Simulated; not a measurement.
# Mg4Pd4Eu4, PBE: a self-consistent calculation at fixed positions

Program: an electronic-structure code (development build), plane waves with its own PAW datasets. The cell is strained, with displaced atoms. It was generated, and needn't be a real material.

## Input

Lengths are in Å, energies in eV and positions fractional. Keys for the starting density, mixing and convergence are left out.

```yaml
crystal:
  lattice:
    - [7.697973, -0.00655, 0.119798]
    - [-0.003826, 4.450494, 0.042865]
    - [0.137664, 0.084341, 8.901406]
  atoms:
    - { symbol: Mg, position: [0.132893, 0.242588, 0.049935] }
    - { symbol: Mg, position: [0.373825, 0.745095, 0.553647] }
    - { symbol: Mg, position: [0.635409, 0.241385, 0.442644] }
    - { symbol: Mg, position: [0.87051, 0.754195, 0.93929] }
    - { symbol: Pd, position: [0.276799, 0.261466, 0.379173] }
    - { symbol: Pd, position: [0.211731, 0.747095, 0.877466] }
    - { symbol: Pd, position: [0.780454, 0.252441, 0.114815] }
    - { symbol: Pd, position: [0.719901, 0.752571, 0.626691] }
    - { symbol: Eu, position: [0.028482, 0.252945, 0.680199] }
    - { symbol: Eu, position: [0.466487, 0.749099, 0.18027] }
    - { symbol: Eu, position: [0.531443, 0.222213, 0.830648] }
    - { symbol: Eu, position: [0.963625, 0.725525, 0.319386] }
kpoints:
  mp_grid: { grid: [3, 4, 2], shift: [0.5, 0.5, 0.5] }
magnetization:
  spin_polarized: false
scf:
  occupations: { method: fermi_dirac }
  lower_state_search: "off"
hamiltonian:
  pseudopotentials: { kind: paw }
  xc: pbe
basis:
  ecutwfc: 420
```

## Result

- Free energy: -70632.9098 eV per cell, -5886.0758 eV per atom (its zero depends on the PAW datasets)
- Energy extrapolated to zero smearing: -70631.0691 eV per cell
- Valence electrons: 180
- k-points at the start of the run: 12
- Spin: not polarised

Electrons near each atom are the smooth valence density's integral over a sphere (radii in Å: Mg 1.40, Pd 1.40, Eu 1.40). The spheres may overlap, only waves up to 11 Å⁻¹ are summed, and the values aren't ionic charges.

| Atom | Electrons |
|---|---|
| Mg 1 | 8.97 |
| Mg 2 | 8.94 |
| Mg 3 | 8.93 |
| Mg 4 | 9.00 |
| Pd 5 | 17.20 |
| Pd 6 | 17.23 |
| Pd 7 | 17.21 |
| Pd 8 | 17.21 |
| Eu 9 | 14.67 |
| Eu 10 | 14.67 |
| Eu 11 | 14.67 |
| Eu 12 | 14.66 |

Long-wave Fourier components of the smooth valence density, as its integral over the cell times exp(-iG·r), in electrons:

| h k l | d, Å | Re | Im |
|---|---|---|---|
| 0 0 1 | 8.897 | 1.73 | 0.95 |
| 1 0 0 | 7.695 | 1.19 | 0.90 |
| 1 0 1 | 5.912 | 6.61 | 1.65 |
| 1 0 -1 | 5.733 | 8.27 | -0.94 |
| 0 1 0 | 4.450 | -0.57 | 0.09 |
| 0 0 2 | 4.449 | -2.82 | 2.24 |
| 0 1 1 | 4.011 | -4.75 | 2.96 |
| 0 1 -1 | 3.950 | 9.66 | -4.78 |
| 1 0 2 | 3.904 | 31.0 | 0.33 |
| 1 -1 0 | 3.856 | -3.34 | 1.89 |
| 1 1 0 | 3.849 | -3.75 | 1.44 |
| 2 0 0 | 3.848 | -10.6 | -0.34 |
| 1 0 -2 | 3.800 | -32.4 | -0.80 |
| 1 1 1 | 3.574 | 19.7 | -0.16 |

This state isn't known to be the ground state.
